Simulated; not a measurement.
# Ag2Cl8Au2, RPBE: a self-consistent calculation at fixed positions

Program: an electronic-structure code (development build), plane waves with its own PAW datasets. The cell is a known structure type with other elements put in, at an estimated volume. It was generated, and needn't be a real material.

## Input

Lengths are in Å, energies in eV and positions fractional. Keys for the starting density, mixing and convergence are left out.

```yaml
crystal:
  lattice:
    - [0.0, 7.012431, 0.0]
    - [7.012431, 0.0, 0.0]
    - [3.506216, 3.506216, -6.549043]
  atoms:
    - { symbol: Ag, position: [0.25, 0.25, 0.5] }
    - { symbol: Ag, position: [0.75, 0.75, 0.5] }
    - { symbol: Cl, position: [0.5478, 0.0478, 0.2392] }
    - { symbol: Cl, position: [0.0478, 0.213, 0.2392] }
    - { symbol: Cl, position: [0.213, 0.713, 0.2392] }
    - { symbol: Cl, position: [0.713, 0.5478, 0.2392] }
    - { symbol: Cl, position: [0.9522, 0.787, 0.7608] }
    - { symbol: Cl, position: [0.4522, 0.9522, 0.7608] }
    - { symbol: Cl, position: [0.287, 0.4522, 0.7608] }
    - { symbol: Cl, position: [0.787, 0.287, 0.7608] }
    - { symbol: Au, position: [0.5, 0.0, 0.0] }
    - { symbol: Au, position: [0.0, 0.5, 0.0] }
kpoints:
  mp_grid: { grid: [3, 3, 3], shift: [0.0, 0.0, 0.0] }
magnetization:
  spin_polarized: false
scf:
  occupations: { method: fermi_dirac, width: 0.0707 }
  lower_state_search: "off"
hamiltonian:
  pseudopotentials: { kind: paw }
  xc: rpbe
basis:
  ecutwfc: 420
```

## Result

- Free energy: -50193.9868 eV per cell, -4182.8322 eV per atom (its zero depends on the PAW datasets)
- Energy extrapolated to zero smearing: -50193.9868 eV per cell
- Valence electrons: 132
- k-points at the start of the run: 6
- Spin: not polarised

Electrons near each atom are the smooth valence density's integral over a sphere (radii in Å: Ag 1.40, Cl 1.28, Au 1.40). The spheres may overlap, only waves up to 11 Å⁻¹ are summed, and the values aren't ionic charges.

| Atom | Electrons |
|---|---|
| Ag 1 | 17.67 |
| Ag 2 | 17.67 |
| Cl 3 | 6.24 |
| Cl 4 | 6.24 |
| Cl 5 | 6.24 |
| Cl 6 | 6.24 |
| Cl 7 | 6.24 |
| Cl 8 | 6.24 |
| Cl 9 | 6.24 |
| Cl 10 | 6.24 |
| Au 11 | 18.04 |
| Au 12 | 18.04 |

Long-wave Fourier components of the smooth valence density, as its integral over the cell times exp(-iG·r), in electrons:

| h k l | d, Å | Re | Im |
|---|---|---|---|
| 0 0 1 | 6.549 | 2.73 | 0.00 |
| 1 1 1 | 4.958 | -9.70 | 0.00 |
| 1 -1 0 | 4.958 | -9.70 | 0.00 |
| 1 1 0 | 3.953 | -58.0 | 0.00 |
| 1 1 2 | 3.953 | -58.0 | 0.00 |
| 1 -1 1 | 3.953 | -58.0 | 0.00 |
| 1 -1 -1 | 3.953 | -58.0 | 0.00 |
| 0 2 1 | 3.506 | 36.9 | 0.00 |
| 2 0 1 | 3.506 | 36.9 | 0.00 |
| 0 0 2 | 3.275 | 20.7 | 0.00 |
| 0 2 0 | 3.091 | -3.45 | 0.00 |
| 0 2 2 | 3.091 | -3.45 | 0.00 |
| 2 0 0 | 3.091 | -3.45 | 0.00 |
| 2 0 2 | 3.091 | -3.45 | 0.00 |

This state isn't known to be the ground state.
